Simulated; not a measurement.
# Si4S4, r2SCAN: a self-consistent calculation at fixed positions

Program: an electronic-structure code (development build), plane waves with its own PAW datasets. The cell is a known structure type with other elements put in, at an estimated volume. It was generated, and needn't be a real material.

## Input

Lengths are in Å, energies in eV and positions fractional. Keys for the starting density, mixing and convergence are left out.

```yaml
crystal:
  lattice:
    - [4.064612, 0.0, 0.0]
    - [0.0, 9.735673, 0.0]
    - [0.0, 0.0, 3.60445]
  atoms:
    - { symbol: Si, position: [0.125, 0.121, 0.0] }
    - { symbol: Si, position: [0.875, 0.879, 0.0] }
    - { symbol: Si, position: [0.625, 0.379, 0.5] }
    - { symbol: Si, position: [0.375, 0.621, 0.5] }
    - { symbol: S, position: [0.995, 0.355, 0.0] }
    - { symbol: S, position: [0.005, 0.645, 0.0] }
    - { symbol: S, position: [0.495, 0.145, 0.5] }
    - { symbol: S, position: [0.505, 0.855, 0.5] }
kpoints:
  mp_grid: { grid: [5, 2, 5], shift: [0.0, 0.5, 0.0] }
magnetization:
  spin_polarized: false
scf:
  occupations: { method: methfessel_paxton, width: 0.115 }
  lower_state_search: "off"
hamiltonian:
  pseudopotentials: { kind: paw }
  xc: r2scan
basis:
  ecutwfc: 500
```

## Result

- Free energy: -6178.1340 eV per cell, -772.2667 eV per atom (its zero depends on the PAW datasets)
- Energy extrapolated to zero smearing: -6178.1338 eV per cell
- Valence electrons: 40
- k-points at the start of the run: 9
- Spin: not polarised

Electrons near each atom are the smooth valence density's integral over a sphere (radii in Å: Si 1.40, S 1.32). The spheres may overlap, only waves up to 11 Å⁻¹ are summed, and the values aren't ionic charges.

| Atom | Electrons |
|---|---|
| Si 1 | 3.28 |
| Si 2 | 3.28 |
| Si 3 | 3.28 |
| Si 4 | 3.28 |
| S 5 | 5.43 |
| S 6 | 5.43 |
| S 7 | 5.43 |
| S 8 | 5.43 |

Long-wave Fourier components of the smooth valence density, as the integral over the cell of the density times exp(-iG·r), in electrons:

| h k l | d, Å | Re | Im |
|---|---|---|---|
| 0 2 0 | 4.868 | -3.81 | 0.00 |
| 1 1 0 | 3.751 | -5.03 | 0.00 |
| 1 -1 0 | 3.751 | -5.03 | 0.00 |
| 0 1 1 | 3.380 | -3.64 | 0.00 |
| 0 1 -1 | 3.380 | -3.64 | 0.00 |
| 1 2 0 | 3.120 | -3.33 | 0.00 |
| 1 -2 0 | 3.120 | 3.33 | 0.00 |
| 1 0 1 | 2.697 | 10.8 | 0.00 |
| 1 0 -1 | 2.697 | 10.8 | 0.00 |
| 1 1 1 | 2.599 | -0.85 | 0.00 |
| 1 1 -1 | 2.599 | -0.85 | 0.00 |
| 1 -1 1 | 2.599 | 0.85 | 0.00 |
| 1 -1 -1 | 2.599 | 0.85 | 0.00 |
| 1 3 0 | 2.536 | 5.86 | 0.00 |

This state isn't known to be the ground state.
